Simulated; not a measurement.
# TiCs2Cl6, a composed functional: a self-consistent calculation at fixed positions

Program: an electronic-structure code (development build), plane waves with its own PAW datasets. The cell is a known structure type with other elements put in, at an estimated volume. It was generated, and needn't be a real material.

## Input

Lengths are in Å, energies in eV and positions fractional. Keys for the starting density, mixing and convergence are left out.

```yaml
crystal:
  lattice:
    - [0.0, 5.001665, 5.001665]
    - [5.001665, 0.0, 5.001665]
    - [5.001665, 5.001665, 0.0]
  atoms:
    - { symbol: Ti, position: [0.0, 0.0, 0.0] }
    - { symbol: Cs, position: [0.25, 0.25, 0.25] }
    - { symbol: Cs, position: [0.75, 0.75, 0.75] }
    - { symbol: Cl, position: [0.765, 0.235, 0.235] }
    - { symbol: Cl, position: [0.235, 0.765, 0.235] }
    - { symbol: Cl, position: [0.235, 0.765, 0.765] }
    - { symbol: Cl, position: [0.765, 0.235, 0.765] }
    - { symbol: Cl, position: [0.235, 0.235, 0.765] }
    - { symbol: Cl, position: [0.765, 0.765, 0.235] }
kpoints:
  mp_grid: { grid: [3, 3, 3], shift: [0.0, 0.0, 0.0] }
magnetization:
  spin_polarized: false
scf:
  occupations: { method: fermi_dirac }
  lower_state_search: "off"
hamiltonian:
  pseudopotentials: { kind: paw }
  xc:
    exchange: { pbe: { weight: 1.0, kappa: 0.506, mu: 0.1291 } }
    correlation: pbe
basis:
  ecutwfc: 420
```

## Result

- Free energy: -19987.0680 eV per cell, -2220.7853 eV per atom (its zero depends on the PAW datasets)
- Energy extrapolated to zero smearing: -19987.0680 eV per cell
- Valence electrons: 72
- k-points at the start of the run: 4
- Spin: not polarised

Electrons near each atom are the smooth valence density's integral over a sphere (radii in Å: Ti 1.40, Cs 1.40, Cl 1.28). The spheres may overlap, only waves up to 11 Å⁻¹ are summed, and the values aren't ionic charges.

| Atom | Electrons |
|---|---|
| Ti 1 | 11.08 |
| Cs 2 | 6.68 |
| Cs 3 | 6.68 |
| Cl 4 | 6.20 |
| Cl 5 | 6.20 |
| Cl 6 | 6.20 |
| Cl 7 | 6.20 |
| Cl 8 | 6.20 |
| Cl 9 | 6.20 |

Long-wave Fourier components of the smooth valence density, as its integral over the cell times exp(-iG·r), in electrons:

| h k l | d, Å | Re | Im |
|---|---|---|---|
| 0 1 0 | 5.775 | 13.4 | 0.00 |
| 1 0 0 | 5.775 | 13.4 | 0.00 |
| 1 1 1 | 5.775 | 13.4 | 0.00 |
| 0 0 1 | 5.775 | 13.4 | 0.00 |
| 0 1 1 | 5.002 | 9.11 | 0.00 |
| 1 0 1 | 5.002 | 9.11 | 0.00 |
| 1 1 0 | 5.002 | 9.11 | 0.00 |
| 1 1 2 | 3.537 | 7.68 | 0.00 |
| 1 2 1 | 3.537 | 7.68 | 0.00 |
| 1 -1 0 | 3.537 | 7.68 | 0.00 |
| 2 1 1 | 3.537 | 7.68 | 0.00 |
| 0 1 -1 | 3.537 | 7.68 | 0.00 |
| 1 0 -1 | 3.537 | 7.68 | 0.00 |
| 1 2 2 | 3.016 | 6.47 | 0.00 |

This state isn't known to be the ground state.
